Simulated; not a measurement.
# Ba2Cd2Tl2Cl2, r2SCAN: a self-consistent calculation at fixed positions

Program: an electronic-structure code (development build), plane waves with its own PAW datasets. The cell is a known structure type with other elements put in, then strained and with its atoms displaced. It was generated, and needn't be a real material.

## Input

Lengths are in Å, energies in eV and positions fractional. Keys for the starting density, mixing and convergence are left out.

```yaml
crystal:
  lattice:
    - [5.017018, -0.015605, 0.08542]
    - [-0.015605, 4.734302, -0.094363]
    - [0.181689, -0.200712, 10.4642]
  atoms:
    - { symbol: Ba, position: [0.28623, 0.310326, 0.337759] }
    - { symbol: Ba, position: [0.751995, 0.741224, 0.633828] }
    - { symbol: Cd, position: [0.263206, 0.70141, 0.99048] }
    - { symbol: Cd, position: [0.713132, 0.185241, 0.004604] }
    - { symbol: Tl, position: [0.256879, 0.246723, 0.833859] }
    - { symbol: Tl, position: [0.757584, 0.770693, 0.180297] }
    - { symbol: Cl, position: [0.261569, 0.689981, 0.497846] }
    - { symbol: Cl, position: [0.760793, 0.232288, 0.474261] }
kpoints:
  mp_grid: { grid: [4, 4, 2], shift: [0.0, 0.5, 0.0] }
magnetization:
  spin_polarized: false
scf:
  occupations: { method: gaussian, width: 0.0555 }
  lower_state_search: "off"
hamiltonian:
  pseudopotentials: { kind: paw }
  xc: r2scan
basis:
  ecutwfc: 500
```

## Result

- Free energy: -53556.7138 eV per cell, -6694.5892 eV per atom (its zero depends on the PAW datasets)
- Energy extrapolated to zero smearing: -53556.7090 eV per cell
- Valence electrons: 100
- k-points at the start of the run: 16
- Spin: not polarised

Electrons near each atom are the smooth valence density's integral over a sphere (radii in Å: Ba 1.40, Cd 1.40, Tl 1.40, Cl 1.28). The spheres may overlap, only waves up to 11 Å⁻¹ are summed, and the values aren't ionic charges.

| Atom | Electrons |
|---|---|
| Ba 1 | 7.51 |
| Ba 2 | 7.38 |
| Cd 3 | 18.71 |
| Cd 4 | 18.70 |
| Tl 5 | 11.35 |
| Tl 6 | 11.33 |
| Cl 7 | 6.45 |
| Cl 8 | 6.35 |

Long-wave Fourier components of the smooth valence density, as its integral over the cell times exp(-iG·r), in electrons:

| h k l | d, Å | Re | Im |
|---|---|---|---|
| 0 0 1 | 10.454 | 26.1 | -2.04 |
| 0 0 2 | 5.227 | 29.8 | 3.41 |
| 1 0 0 | 5.015 | -6.68 | -0.29 |
| 0 1 0 | 4.732 | -0.94 | 0.51 |
| 1 0 1 | 4.583 | 5.58 | -1.58 |
| 1 0 -1 | 4.462 | -14.5 | -2.34 |
| 0 1 -1 | 4.375 | -1.02 | -1.07 |
| 0 1 1 | 4.249 | 10.6 | -0.82 |
| 1 0 2 | 3.682 | 19.4 | -1.63 |
| 0 1 -2 | 3.578 | -20.0 | 3.41 |
| 1 0 -2 | 3.558 | -27.3 | 1.26 |
| 0 0 3 | 3.485 | 13.1 | 3.47 |
| 1 -1 0 | 3.451 | -11.6 | 11.2 |
| 0 1 2 | 3.442 | 19.7 | -2.09 |

This state isn't known to be the ground state.
